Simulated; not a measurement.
# TlKRb2F6, r2SCAN: a self-consistent calculation at fixed positions

Program: an electronic-structure code (development build), plane waves with its own PAW datasets. The cell is a known structure type with other elements put in, at an estimated volume. It was generated, and needn't be a real material.

## Input

Lengths are in Å, energies in eV and positions fractional. Keys for the starting density, mixing and convergence are left out.

```yaml
crystal:
  lattice:
    - [0.0, 4.547763, 4.547763]
    - [4.547763, 0.0, 4.547763]
    - [4.547763, 4.547763, 0.0]
  atoms:
    - { symbol: Tl, position: [0.0, 0.0, 0.0] }
    - { symbol: K, position: [0.5, 0.5, 0.5] }
    - { symbol: Rb, position: [0.25, 0.25, 0.25] }
    - { symbol: Rb, position: [0.75, 0.75, 0.75] }
    - { symbol: F, position: [0.228, 0.228, 0.772] }
    - { symbol: F, position: [0.772, 0.772, 0.228] }
    - { symbol: F, position: [0.772, 0.228, 0.228] }
    - { symbol: F, position: [0.228, 0.772, 0.772] }
    - { symbol: F, position: [0.228, 0.772, 0.228] }
    - { symbol: F, position: [0.772, 0.228, 0.772] }
kpoints:
  mp_grid: { grid: [4, 4, 4], shift: [0.0, 0.0, 0.0] }
magnetization:
  spin_polarized: false
scf:
  occupations: { method: fermi_dirac, width: 0.0178 }
  lower_state_search: "off"
hamiltonian:
  pseudopotentials: { kind: paw }
  xc: r2scan
basis:
  ecutwfc: 500
```

## Result

- Free energy: -24424.2100 eV per cell, -2442.4210 eV per atom (its zero depends on the PAW datasets)
- Energy extrapolated to zero smearing: -24424.2100 eV per cell
- Valence electrons: 82
- k-points at the start of the run: 8
- Spin: not polarised

Electrons near each atom are the smooth valence density's integral over a sphere (radii in Å: Tl 1.40, K 1.40, Rb 1.40, F 0.96). The spheres may overlap, only waves up to 11 Å⁻¹ are summed, and the values aren't ionic charges.

| Atom | Electrons |
|---|---|
| Tl 1 | 11.63 |
| K 2 | 7.94 |
| Rb 3 | 7.44 |
| Rb 4 | 7.44 |
| F 5 | 6.74 |
| F 6 | 6.74 |
| F 7 | 6.74 |
| F 8 | 6.74 |
| F 9 | 6.74 |
| F 10 | 6.74 |

Long-wave Fourier components of the smooth valence density, as its integral over the cell times exp(-iG·r), in electrons:

| h k l | d, Å | Re | Im |
|---|---|---|---|
| 0 0 1 | 5.251 | 8.36 | 0.00 |
| 0 1 0 | 5.251 | 8.36 | 0.00 |
| 1 0 0 | 5.251 | 8.36 | 0.00 |
| 1 1 1 | 5.251 | 8.36 | 0.00 |
| 0 1 1 | 4.548 | 17.3 | 0.00 |
| 1 0 1 | 4.548 | 17.3 | 0.00 |
| 1 1 0 | 4.548 | 17.3 | 0.00 |
| 0 1 -1 | 3.216 | 11.2 | 0.00 |
| 1 0 -1 | 3.216 | 11.2 | 0.00 |
| 1 1 2 | 3.216 | 11.2 | 0.00 |
| 1 2 1 | 3.216 | 11.2 | 0.00 |
| 1 -1 0 | 3.216 | 11.2 | 0.00 |
| 2 1 1 | 3.216 | 11.2 | 0.00 |
| 0 1 2 | 2.742 | 0.29 | 0.00 |

This state isn't known to be the ground state.
